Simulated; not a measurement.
# Ca2Sn2Ga2O10, r2SCAN: a self-consistent calculation at fixed positions

Program: an electronic-structure code (development build), plane waves with its own PAW datasets. The cell is a known structure type with other elements put in, at an estimated volume. It was generated, and needn't be a real material.

## Input

Lengths are in Å, energies in eV and positions fractional. Keys for the starting density, mixing and convergence are left out.

```yaml
crystal:
  lattice:
    - [-7.307273, 0.0, 0.0]
    - [-1.350645, -4.541415, 3.126844]
    - [-1.350645, 4.541415, 3.126844]
  atoms:
    - { symbol: Ca, position: [0.75, 0.8372, 0.1628] }
    - { symbol: Ca, position: [0.25, 0.1628, 0.8372] }
    - { symbol: Sn, position: [0.5, 0.5, 0.5] }
    - { symbol: Sn, position: [0.0, 0.5, 0.5] }
    - { symbol: Ga, position: [0.25, 0.8185, 0.1815] }
    - { symbol: Ga, position: [0.75, 0.1815, 0.8185] }
    - { symbol: O, position: [0.25, 0.413, 0.587] }
    - { symbol: O, position: [0.75, 0.587, 0.413] }
    - { symbol: O, position: [0.0853, 0.1081, 0.2439] }
    - { symbol: O, position: [0.4147, 0.7561, 0.8919] }
    - { symbol: O, position: [0.9147, 0.8919, 0.7561] }
    - { symbol: O, position: [0.5853, 0.2439, 0.1081] }
    - { symbol: O, position: [0.63, 0.1764, 0.5996] }
    - { symbol: O, position: [0.87, 0.4004, 0.8236] }
    - { symbol: O, position: [0.37, 0.8236, 0.4004] }
    - { symbol: O, position: [0.13, 0.5996, 0.1764] }
kpoints:
  mp_grid: { grid: [3, 4, 4], shift: [0.5, 0.0, 0.0] }
magnetization:
  spin_polarized: false
scf:
  occupations: { method: fermi_dirac }
  lower_state_search: "off"
hamiltonian:
  pseudopotentials: { kind: paw }
  xc: r2scan
basis:
  ecutwfc: 500
```

## Result

- Free energy: -28990.3256 eV per cell, -1811.8954 eV per atom (its zero depends on the PAW datasets)
- Energy extrapolated to zero smearing: -28990.1062 eV per cell
- Valence electrons: 134
- k-points at the start of the run: 17
- Spin: not polarised

Electrons near each atom are the smooth valence density's integral over a sphere (radii in Å: Ca 1.40, Sn 1.40, Ga 1.40, O 0.95). The spheres may overlap, only waves up to 11 Å⁻¹ are summed, and the values aren't ionic charges.

| Atom | Electrons |
|---|---|
| Ca 1 | 8.44 |
| Ca 2 | 8.44 |
| Sn 3 | 12.57 |
| Sn 4 | 12.57 |
| Ga 5 | 15.34 |
| Ga 6 | 15.34 |
| O 7 | 5.77 |
| O 8 | 5.77 |
| O 9 | 5.79 |
| O 10 | 5.79 |
| O 11 | 5.79 |
| O 12 | 5.79 |
| O 13 | 5.80 |
| O 14 | 5.80 |
| O 15 | 5.80 |
| O 16 | 5.80 |

Long-wave Fourier components of the smooth valence density, as its integral over the cell times exp(-iG·r), in electrons:

| h k l | d, Å | Re | Im |
|---|---|---|---|
| 0 0 1 | 5.151 | -9.23 | 0.00 |
| 0 1 0 | 5.151 | -9.23 | 0.00 |
| 1 1 0 | 4.938 | 12.6 | 0.00 |
| 1 0 1 | 4.938 | -12.6 | 0.00 |
| 0 1 -1 | 4.541 | 0.30 | 0.00 |
| 1 1 -1 | 3.761 | 13.3 | 0.00 |
| 1 -1 1 | 3.761 | -13.3 | 0.00 |
| 1 -1 0 | 3.562 | -16.6 | 0.00 |
| 1 0 -1 | 3.562 | 16.6 | 0.00 |
| 2 0 1 | 3.356 | -36.3 | 0.00 |
| 2 1 0 | 3.356 | -36.3 | 0.00 |
| 2 0 0 | 3.354 | -15.4 | 0.00 |
| 0 1 1 | 3.127 | 47.6 | 0.00 |
| 2 1 1 | 2.942 | -22.4 | 0.00 |

This state isn't known to be the ground state.
